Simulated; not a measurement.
# Cs3, PBE: a self-consistent calculation at fixed positions

Program: an electronic-structure code (development build), plane waves with its own PAW datasets. The system is an isolated atom, molecule or cluster in a periodic box.

## Input

Lengths are in Å, energies in eV and positions fractional. Keys for the starting density, mixing and convergence are left out.

```yaml
crystal:
  lattice:
    - [16.979944, 0.0, 0.0]
    - [0.0, 16.979944, 0.0]
    - [0.0, 0.0, 16.979944]
  atoms:
    - { symbol: Cs, position: [0.5, 0.5, 0.5] }
    - { symbol: Cs, position: [0.5, 0.364297186, 0.327812458] }
    - { symbol: Cs, position: [0.5, 0.364297186, 0.672187542] }
kpoints:
  mp_grid: { grid: [1, 1, 1], shift: [0.0, 0.0, 0.0] }
magnetization:
  spin_polarized: false
scf:
  occupations: { method: fermi_dirac }
  lower_state_search: "off"
hamiltonian:
  pseudopotentials: { kind: paw }
  xc: pbe
total_charge: -1
basis:
  ecutwfc: 420
```

## Result

- Free energy: -17011.5018 eV per cell, -5670.5006 eV per atom (its zero depends on the PAW datasets)
- Energy extrapolated to zero smearing: -17011.3637 eV per cell
- Valence electrons: 28
- k-points at the start of the run: 1
- Spin: not polarised

Electrons near each atom are the smooth valence density's integral over a sphere (radii in Å: Cs 1.40). The spheres may overlap, only waves up to 11 Å⁻¹ are summed, and the values aren't ionic charges.

| Atom | Electrons |
|---|---|
| Cs 1 | 6.67 |
| Cs 2 | 6.66 |
| Cs 3 | 6.66 |

Long-wave Fourier components of the smooth valence density, as its integral over the cell times exp(-iG·r), in electrons:

| h k l | d, Å | Re | Im |
|---|---|---|---|
| 0 0 1 | 16.980 | -16.9 | 0.00 |
| 0 1 0 | 16.980 | -20.3 | -13.2 |
| 1 0 0 | 16.980 | -26.3 | 0.00 |
| 0 1 1 | 12.007 | 13.4 | 5.90 |
| 0 1 -1 | 12.007 | 13.4 | 5.90 |
| 1 0 1 | 12.007 | 16.0 | 0.00 |
| 1 0 -1 | 12.007 | 16.0 | 0.00 |
| 1 1 0 | 12.007 | 19.2 | 12.5 |
| 1 -1 0 | 12.007 | 19.2 | -12.5 |
| 1 1 1 | 9.803 | -12.7 | -5.61 |
| 1 1 -1 | 9.803 | -12.7 | -5.61 |
| 1 -1 1 | 9.803 | -12.7 | 5.61 |
| 1 -1 -1 | 9.803 | -12.7 | 5.61 |
| 0 0 2 | 8.490 | -1.14 | 0.00 |

This state isn't known to be the ground state.
